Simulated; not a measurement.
# O6Ti2Ge2, a composed functional +U: a self-consistent calculation at fixed positions

Program: an electronic-structure code (development build), plane waves with its own PAW datasets. The cell is a known structure type with other elements put in, at an estimated volume. It was generated, and needn't be a real material.

## Input

Lengths are in Å, energies in eV and positions fractional. Keys for the starting density, mixing and convergence are left out.

```yaml
crystal:
  lattice:
    - [2.548014, 4.41329, 0.0]
    - [-2.548014, 4.41329, 0.0]
    - [0.0, -2.94219, 5.435048]
  atoms:
    - { symbol: O, position: [0.95163, 0.25, 0.75] }
    - { symbol: O, position: [0.54837, 0.95163, 0.75] }
    - { symbol: O, position: [0.25, 0.54837, 0.75] }
    - { symbol: O, position: [0.04837, 0.75, 0.25] }
    - { symbol: O, position: [0.45163, 0.04837, 0.25] }
    - { symbol: O, position: [0.75, 0.45163, 0.25] }
    - { symbol: Ti, position: [0.0, 0.0, 0.0] }
    - { symbol: Ti, position: [0.5, 0.5, 0.5] }
    - { symbol: Ge, position: [0.25, 0.25, 0.75] }
    - { symbol: Ge, position: [0.75, 0.75, 0.25] }
kpoints:
  mp_grid: { grid: [4, 4, 4], shift: [0.0, 0.0, 0.5] }
magnetization:
  spin_polarized: false
scf:
  occupations: { method: fermi_dirac }
  lower_state_search: "off"
hamiltonian:
  pseudopotentials: { kind: paw }
  xc:
    exchange: { pbe: { weight: 1.0, kappa: 0.649, mu: 0.1154 } }
    correlation: pbe
  hubbard:
    projectors: all-electron-ortho-atomic
    sites: [{ species: Ti, l: d, u_eff: 3.6 }]
basis:
  ecutwfc: 420
```

## Result

- Free energy: -16758.1463 eV per cell, -1675.8146 eV per atom (its zero depends on the PAW datasets)
- Energy extrapolated to zero smearing: -16757.9304 eV per cell
- Valence electrons: 88
- k-points at the start of the run: 10
- Spin: not polarised

Electrons near each atom are the smooth valence density's integral over a sphere (radii in Å: O 0.95, Ti 1.40, Ge 1.40). The spheres may overlap, only waves up to 11 Å⁻¹ are summed, and the values aren't ionic charges.

| Atom | Electrons |
|---|---|
| O 1 | 5.96 |
| O 2 | 5.96 |
| O 3 | 5.96 |
| O 4 | 5.96 |
| O 5 | 5.96 |
| O 6 | 5.96 |
| Ti 7 | 10.75 |
| Ti 8 | 10.75 |
| Ge 9 | 17.30 |
| Ge 10 | 17.30 |

Eigenvalues of the Hubbard occupation matrices (for one spin):

- Ti 7 3d: 0.05 0.12 0.12 0.47 0.47
- Ti 8 3d: 0.05 0.12 0.12 0.47 0.47

Long-wave Fourier components of the smooth valence density, as its integral over the cell times exp(-iG·r), in electrons:

| h k l | d, Å | Re | Im |
|---|---|---|---|
| 0 1 -1 | 3.881 | -8.39 | 0.00 |
| 1 0 -1 | 3.881 | -8.39 | 0.00 |
| 1 1 0 | 3.881 | -8.39 | 0.00 |
| 1 1 -2 | 2.994 | 37.2 | 0.00 |
| 0 1 1 | 2.994 | 37.2 | 0.00 |
| 1 0 1 | 2.994 | 37.2 | 0.00 |
| 0 0 2 | 2.717 | -29.9 | 0.00 |
| 1 2 -1 | 2.548 | 18.4 | 0.00 |
| 1 -1 0 | 2.548 | 18.4 | 0.00 |
| 2 1 -1 | 2.548 | 18.4 | 0.00 |
| 1 2 0 | 2.307 | -17.9 | 0.00 |
| 1 2 -2 | 2.307 | 17.9 | 0.00 |
| 1 -1 1 | 2.307 | -17.9 | 0.00 |
| 1 -1 -1 | 2.307 | 17.9 | 0.00 |

A later search on this cell and these settings reached a lower state, so the state above isn't the ground state.
